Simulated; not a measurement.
# Pb3Tm, PBE: a self-consistent calculation at fixed positions

Program: an electronic-structure code (development build), plane waves with its own PAW datasets. The cell is a known structure type with other elements put in, then strained and with its atoms displaced. It was generated, and needn't be a real material.

## Input

Lengths are in Å, energies in eV and positions fractional. Keys for the starting density, mixing and convergence are left out.

```yaml
crystal:
  lattice:
    - [4.571309, 0.035646, 0.025656]
    - [0.035646, 4.854283, -0.104919]
    - [0.025656, -0.104919, 4.630825]
  atoms:
    - { symbol: Pb, position: [0.957492, 0.460746, 0.542845] }
    - { symbol: Pb, position: [0.477489, 0.039523, 0.554086] }
    - { symbol: Pb, position: [0.426127, 0.480455, 0.994512] }
    - { symbol: Tm, position: [0.996932, 0.969469, 0.034442] }
kpoints:
  mp_grid: { grid: [4, 4, 4], shift: [0.5, 0.5, 0.0] }
magnetization:
  spin_polarized: false
scf:
  occupations: { method: fermi_dirac }
  lower_state_search: "off"
hamiltonian:
  pseudopotentials: { kind: paw }
  xc: pbe
basis:
  ecutwfc: 420
```

## Result

- Free energy: -48631.0553 eV per cell, -12157.7638 eV per atom (its zero depends on the PAW datasets)
- Energy extrapolated to zero smearing: -48630.8832 eV per cell
- Valence electrons: 65
- k-points at the start of the run: 32
- Spin: not polarised

Electrons near each atom are the smooth valence density's integral over a sphere (radii in Å: Pb 1.40, Tm 1.40). The spheres may overlap, only waves up to 11 Å⁻¹ are summed, and the values aren't ionic charges.

| Atom | Electrons |
|---|---|
| Pb 1 | 12.16 |
| Pb 2 | 12.20 |
| Pb 3 | 12.20 |
| Tm 4 | 20.94 |

Long-wave Fourier components of the smooth valence density, as its integral over the cell times exp(-iG·r), in electrons:

| h k l | d, Å | Re | Im |
|---|---|---|---|
| 0 1 0 | 4.850 | 8.39 | -2.85 |
| 0 0 1 | 4.627 | 9.16 | 2.52 |
| 1 0 0 | 4.571 | 9.45 | -3.03 |
| 0 1 -1 | 3.425 | 5.99 | 9.36 |
| 1 1 0 | 3.353 | 7.73 | 4.87 |
| 1 -1 0 | 3.301 | 8.23 | -3.41 |
| 0 1 1 | 3.276 | 9.77 | 2.67 |
| 1 0 1 | 3.271 | 8.85 | -8.74 |
| 1 0 -1 | 3.233 | 8.83 | 0.03 |
| 1 1 -1 | 2.744 | 30.8 | 16.1 |
| 1 -1 1 | 2.738 | 33.4 | -4.52 |
| 1 1 1 | 2.687 | 32.4 | 2.50 |
| 1 -1 -1 | 2.639 | 31.7 | 8.71 |
| 0 2 0 | 2.425 | 28.5 | 6.47 |

This state isn't known to be the ground state.
